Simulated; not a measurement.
# TaAs, a composed functional: a self-consistent calculation at fixed positions

Program: an electronic-structure code (development build), plane waves with its own PAW datasets. The system is an isolated atom, molecule or cluster in a periodic box.

## Input

Lengths are in Å, energies in eV and positions fractional. Keys for the starting density, mixing and convergence are left out.

```yaml
crystal:
  lattice:
    - [11.117286, 0.0, 0.0]
    - [0.0, 13.111966, 0.0]
    - [0.0, 0.0, 14.317305]
  atoms:
    - { symbol: Ta, position: [0.007419, 0.304776, 0.587873] }
    - { symbol: As, position: [0.07333, 0.097665, 0.399695] }
kpoints:
  mp_grid: { grid: [1, 1, 1], shift: [0.0, 0.0, 0.0] }
magnetization:
  spin_polarized: false
scf:
  occupations: { method: fermi_dirac }
  lower_state_search: "off"
hamiltonian:
  pseudopotentials: { kind: paw }
  xc: { exchange: { pbe: 0.25, slater: 0.75 }, correlation: pbe }
basis:
  ecutwfc: 420
```

## Result

- Free energy: -14432.5341 eV per cell, -7216.2670 eV per atom (its zero depends on the PAW datasets)
- Energy extrapolated to zero smearing: -14432.2285 eV per cell
- Valence electrons: 28
- k-points at the start of the run: 1
- Spin: not polarised

Electrons near each atom are the smooth valence density's integral over a sphere (radii in Å: Ta 1.40, As 1.40). The spheres may overlap, only waves up to 11 Å⁻¹ are summed, and the values aren't ionic charges.

| Atom | Electrons |
|---|---|
| Ta 1 | 10.60 |
| As 2 | 13.45 |

Long-wave Fourier components of the smooth valence density, as its integral over the cell times exp(-iG·r), in electrons:

| h k l | d, Å | Re | Im |
|---|---|---|---|
| 0 0 1 | 14.317 | -22.5 | -2.24 |
| 0 1 0 | 13.112 | 7.92 | -20.1 |
| 1 0 0 | 11.117 | 25.1 | -7.04 |
| 0 1 1 | 9.670 | -5.19 | 7.29 |
| 0 1 -1 | 9.670 | -7.06 | 25.2 |
| 1 0 1 | 8.781 | -23.6 | 4.15 |
| 1 0 -1 | 8.781 | -16.8 | 7.03 |
| 1 1 0 | 8.480 | 2.36 | -23.2 |
| 1 -1 0 | 8.480 | 10.7 | 13.3 |
| 1 1 1 | 7.296 | -3.51 | 12.6 |
| 1 1 -1 | 7.296 | 0.06 | 24.7 |
| 1 -1 1 | 7.296 | -12.6 | -20.6 |
| 1 -1 -1 | 7.296 | -4.02 | -1.13 |
| 0 0 2 | 7.159 | 9.32 | 3.26 |

This state isn't known to be the ground state.
